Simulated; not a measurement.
# Na6Mo2O6N2, r2SCAN: a self-consistent calculation at fixed positions

Program: an electronic-structure code (development build), plane waves with its own PAW datasets. The cell matches entry 1533541 of the Crystallography Open Database, at 1.033 times its volume per atom.

## Input

Lengths are in Å, energies in eV and positions fractional. Keys for the starting density, mixing and convergence are left out.

```yaml
crystal:
  lattice:
    - [7.324254, 0.0, 0.0]
    - [0.0, 6.317034, 0.0]
    - [0.0, 0.0, 5.699259]
  atoms:
    - { symbol: Na, position: [0.244, 0.3277, 0.984] }
    - { symbol: Na, position: [0.256, 0.6723, 0.484] }
    - { symbol: Na, position: [0.756, 0.3277, 0.984] }
    - { symbol: Na, position: [0.744, 0.6723, 0.484] }
    - { symbol: Mo, position: [0.0, 0.8257, 0.0] }
    - { symbol: Mo, position: [0.5, 0.1743, 0.5] }
    - { symbol: O, position: [0.2056, 0.6902, 0.8975] }
    - { symbol: O, position: [0.2944, 0.3098, 0.3975] }
    - { symbol: O, position: [0.7944, 0.6902, 0.8975] }
    - { symbol: O, position: [0.7056, 0.3098, 0.3975] }
    - { symbol: Na, position: [0.5, 0.8386, 0.981] }
    - { symbol: Na, position: [0.0, 0.1614, 0.481] }
    - { symbol: "N", position: [0.5, 0.173, 0.8194] }
    - { symbol: "N", position: [0.0, 0.827, 0.3194] }
    - { symbol: O, position: [0.0, 0.101, 0.8975] }
    - { symbol: O, position: [0.5, 0.899, 0.3975] }
kpoints:
  mp_grid: { grid: [3, 3, 3], shift: [0.0, 0.0, 0.5] }
magnetization:
  spin_polarized: false
scf:
  occupations: { method: fermi_dirac }
  lower_state_search: "off"
hamiltonian:
  pseudopotentials: { kind: paw }
  xc: r2scan
basis:
  ecutwfc: 500
```

## Result

- Free energy: -23059.5623 eV per cell, -1441.2226 eV per atom (its zero depends on the PAW datasets)
- Energy extrapolated to zero smearing: -23059.5623 eV per cell
- Valence electrons: 128
- k-points at the start of the run: 8
- Spin: not polarised

Electrons near each atom are the smooth valence density's integral over a sphere (radii in Å: Na 1.40, Mo 1.40, O 0.95, N 1.02). The spheres may overlap, only waves up to 11 Å⁻¹ are summed, and the values aren't ionic charges.

| Atom | Electrons |
|---|---|
| Na 1 | 8.38 |
| Na 2 | 8.38 |
| Na 3 | 8.38 |
| Na 4 | 8.38 |
| Mo 5 | 13.89 |
| Mo 6 | 13.89 |
| O 7 | 5.73 |
| O 8 | 5.73 |
| O 9 | 5.73 |
| O 10 | 5.73 |
| Na 11 | 8.35 |
| Na 12 | 8.35 |
| N 13 | 4.90 |
| N 14 | 4.90 |
| O 15 | 5.73 |
| O 16 | 5.73 |

Long-wave Fourier components of the smooth valence density, as its integral over the cell times exp(-iG·r), in electrons:

| h k l | d, Å | Re | Im |
|---|---|---|---|
| 0 1 0 | 6.317 | 9.47 | 0.00 |
| 1 1 0 | 4.784 | 0.00 | 11.8 |
| 1 -1 0 | 4.784 | 0.00 | -11.8 |
| 1 0 1 | 4.498 | 16.0 | 0.29 |
| 1 0 -1 | 4.498 | 16.0 | -0.29 |
| 0 1 1 | 4.232 | 0.08 | 11.3 |
| 0 1 -1 | 4.232 | -0.08 | 11.3 |
| 1 1 1 | 3.664 | 3.40 | -0.74 |
| 1 1 -1 | 3.664 | 3.40 | 0.74 |
| 1 -1 1 | 3.664 | 3.40 | -0.74 |
| 1 -1 -1 | 3.664 | 3.40 | 0.74 |
| 2 0 0 | 3.662 | 4.42 | 0.00 |
| 2 1 0 | 3.168 | 44.3 | 0.00 |
| 2 -1 0 | 3.168 | 44.3 | 0.00 |

This state isn't known to be the ground state.
